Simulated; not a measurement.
# P2, PBE: a self-consistent calculation at fixed positions

Program: an electronic-structure code (development build), plane waves with its own PAW datasets. The cell matches entry 1534547 of the Crystallography Open Database, at 1.023 times its volume per atom.

## Input

Lengths are in Å, energies in eV and positions fractional. Keys for the starting density, mixing and convergence are left out.

```yaml
crystal:
  lattice:
    - [6.08788816, 0.0, 0.0]
    - [0.0, 6.08788816, 0.0]
    - [0.0, 0.0, 4.4106663]
  atoms:
    - { symbol: P, position: [0.75, 0.25, 0.0] }
    - { symbol: P, position: [0.25, 0.75, 0.0] }
kpoints:
  mp_grid: { grid: [3, 3, 4], shift: [0.0, 0.0, 0.0] }
magnetization:
  spin_polarized: false
scf:
  occupations: { method: fermi_dirac }
  lower_state_search: "off"
hamiltonian:
  pseudopotentials: { kind: paw }
  xc: pbe
basis:
  ecutwfc: 420
```

## Result

- Free energy: -1502.9161 eV per cell, -751.4580 eV per atom (its zero depends on the PAW datasets)
- Energy extrapolated to zero smearing: -1502.7869 eV per cell
- Valence electrons: 10
- k-points at the start of the run: 9
- Spin: not polarised

Electrons near each atom are the smooth valence density's integral over a sphere (radii in Å: P 1.39). The spheres may overlap, only waves up to 11 Å⁻¹ are summed, and the values aren't ionic charges.

| Atom | Electrons |
|---|---|
| P 1 | 3.61 |
| P 2 | 3.61 |

Long-wave Fourier components of the smooth valence density, as its integral over the cell times exp(-iG·r), in electrons:

| h k l | d, Å | Re | Im |
|---|---|---|---|
| 0 0 1 | 4.411 | 5.82 | 0.00 |
| 1 1 0 | 4.305 | 5.65 | 0.00 |
| 1 -1 0 | 4.305 | -5.65 | 0.00 |
| 1 1 1 | 3.081 | 3.37 | 0.00 |
| 1 1 -1 | 3.081 | 3.37 | 0.00 |
| 1 -1 1 | 3.081 | -3.37 | 0.00 |
| 1 -1 -1 | 3.081 | -3.37 | 0.00 |
| 0 2 0 | 3.044 | -3.28 | 0.00 |
| 2 0 0 | 3.044 | -3.28 | 0.00 |
| 0 2 1 | 2.505 | -1.93 | 0.00 |
| 0 2 -1 | 2.505 | -1.93 | 0.00 |
| 2 0 1 | 2.505 | -1.93 | 0.00 |
| 2 0 -1 | 2.505 | -1.93 | 0.00 |
| 0 0 2 | 2.205 | 1.22 | 0.00 |

This state isn't known to be the ground state.
